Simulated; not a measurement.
# Cd4As5Rb2, a composed functional: a self-consistent calculation at fixed positions

Program: an electronic-structure code (development build), plane waves with its own PAW datasets. The cell is a crystal's, with a point defect. It was generated, and needn't be a real material.

## Input

Lengths are in Å, energies in eV and positions fractional. Keys for the starting density, mixing and convergence are left out.

```yaml
crystal:
  lattice:
    - [4.241878, 4.856466, -0.03001]
    - [4.276577, -4.886977, 0.010196]
    - [1.50232, 0.027435, -7.872433]
  atoms:
    - { symbol: Cd, position: [0.395092, 0.103757, 0.707647] }
    - { symbol: Cd, position: [0.888698, 0.603362, 0.790547] }
    - { symbol: Cd, position: [0.619082, 0.903189, 0.28609] }
    - { symbol: Cd, position: [0.103974, 0.383289, 0.216827] }
    - { symbol: As, position: [0.913459, 0.831944, 0.474959] }
    - { symbol: As, position: [0.828359, 0.916951, 0.969455] }
    - { symbol: As, position: [0.077723, 0.173099, 0.527538] }
    - { symbol: As, position: [0.789872, 0.212975, 0.748073] }
    - { symbol: As, position: [0.213054, 0.794376, 0.249136] }
    - { symbol: Rb, position: [0.372752, 0.629881, 0.733612] }
    - { symbol: Rb, position: [0.620824, 0.372078, 0.253439] }
kpoints:
  mp_grid: { grid: [3, 3, 3], shift: [0.0, 0.5, 0.0] }
magnetization:
  spin_polarized: false
scf:
  occupations: { method: fermi_dirac }
  lower_state_search: "off"
hamiltonian:
  pseudopotentials: { kind: paw }
  xc:
    exchange: { pbe: { weight: 1.0, kappa: 1.229, mu: 0.2743 } }
    correlation: lda
basis:
  ecutwfc: 420
```

## Result

- Free energy: -64763.3517 eV per cell, -5887.5774 eV per atom (its zero depends on the PAW datasets)
- Energy extrapolated to zero smearing: -64763.2696 eV per cell
- Valence electrons: 173
- k-points at the start of the run: 14
- Spin: not polarised

Electrons near each atom are the smooth valence density's integral over a sphere (radii in Å: Cd 1.40, As 1.40, Rb 1.40). The spheres may overlap, only waves up to 11 Å⁻¹ are summed, and the values aren't ionic charges.

| Atom | Electrons |
|---|---|
| Cd 1 | 18.79 |
| Cd 2 | 18.83 |
| Cd 3 | 18.83 |
| Cd 4 | 18.78 |
| As 5 | 14.14 |
| As 6 | 14.00 |
| As 7 | 14.15 |
| As 8 | 14.14 |
| As 9 | 13.96 |
| Rb 10 | 7.51 |
| Rb 11 | 7.51 |

Long-wave Fourier components of the smooth valence density, as its integral over the cell times exp(-iG·r), in electrons:

| h k l | d, Å | Re | Im |
|---|---|---|---|
| 0 0 1 | 7.869 | -15.3 | 2.38 |
| 0 1 0 | 6.373 | 23.2 | 4.77 |
| 1 0 0 | 6.319 | 27.0 | 14.1 |
| 1 0 1 | 5.329 | -18.4 | 11.9 |
| 0 1 1 | 5.329 | 2.85 | 7.48 |
| 1 -1 0 | 4.872 | -5.09 | 7.71 |
| 0 1 -1 | 4.646 | -29.0 | 6.57 |
| 1 0 -1 | 4.604 | 12.4 | 10.7 |
| 1 1 0 | 4.182 | -29.4 | 11.3 |
| 1 -1 1 | 4.157 | 25.2 | 5.09 |
| 1 -1 -1 | 4.127 | -44.1 | 4.24 |
| 1 1 1 | 4.023 | 3.11 | 10.5 |
| 0 0 2 | 3.934 | -56.6 | 2.92 |
| 1 0 2 | 3.588 | -1.16 | 12.5 |

This state isn't known to be the ground state.
